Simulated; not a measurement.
# Ni4Sr2, RPBE: a self-consistent calculation at fixed positions

Program: an electronic-structure code (development build), plane waves with its own PAW datasets. The cell is a known structure type with other elements put in, then strained and with its atoms displaced. It was generated, and needn't be a real material.

## Input

Lengths are in Å, energies in eV and positions fractional. Keys for the starting density, mixing and convergence are left out.

```yaml
crystal:
  lattice:
    - [-0.007438, 3.806857, 3.817816]
    - [3.841423, -0.010626, 3.821004]
    - [3.835751, 3.804373, -0.004954]
  atoms:
    - { symbol: Ni, position: [0.669548, 0.619978, 0.602675] }
    - { symbol: Ni, position: [0.076057, 0.599543, 0.698444] }
    - { symbol: Ni, position: [0.565533, 0.618552, 0.11639] }
    - { symbol: Ni, position: [0.584736, 0.19335, 0.601084] }
    - { symbol: Sr, position: [0.036198, 4.1e-05, 0.941746] }
    - { symbol: Sr, position: [0.253646, 0.265568, 0.253439] }
kpoints:
  mp_grid: { grid: [4, 4, 4], shift: [0.0, 0.5, 0.5] }
magnetization:
  spin_polarized: false
scf:
  occupations: { method: fermi_dirac }
  lower_state_search: "off"
hamiltonian:
  pseudopotentials: { kind: paw }
  xc: rpbe
basis:
  ecutwfc: 420
```

## Result

- Free energy: -30479.8644 eV per cell, -5079.9774 eV per atom (its zero depends on the PAW datasets)
- Energy extrapolated to zero smearing: -30479.7712 eV per cell
- Valence electrons: 92
- k-points at the start of the run: 32
- Spin: not polarised

Electrons near each atom are the smooth valence density's integral over a sphere (radii in Å: Ni 1.38, Sr 1.40). The spheres may overlap, only waves up to 11 Å⁻¹ are summed, and the values aren't ionic charges.

| Atom | Electrons |
|---|---|
| Ni 1 | 17.46 |
| Ni 2 | 17.49 |
| Ni 3 | 17.48 |
| Ni 4 | 17.45 |
| Sr 5 | 8.19 |
| Sr 6 | 8.21 |

Long-wave Fourier components of the smooth valence density, as its integral over the cell times exp(-iG·r), in electrons:

| h k l | d, Å | Re | Im |
|---|---|---|---|
| 0 1 0 | 4.424 | -24.3 | 9.23 |
| 1 0 0 | 4.419 | -15.3 | 12.6 |
| 0 0 1 | 4.415 | -12.4 | 18.9 |
| 1 1 1 | 4.408 | -7.55 | -19.6 |
| 0 1 1 | 3.842 | 0.48 | 3.09 |
| 1 1 0 | 3.822 | -1.90 | -0.74 |
| 1 0 1 | 3.811 | -0.18 | 0.90 |
| 1 -1 0 | 2.710 | 9.66 | -10.4 |
| 1 0 -1 | 2.710 | 10.5 | -19.2 |
| 1 2 1 | 2.709 | 7.43 | 14.7 |
| 0 1 -1 | 2.701 | 7.36 | 11.6 |
| 1 1 2 | 2.701 | 7.77 | -9.62 |
| 2 1 1 | 2.696 | 4.86 | 12.4 |
| 0 2 1 | 2.317 | 24.0 | 12.6 |

This state isn't known to be the ground state.
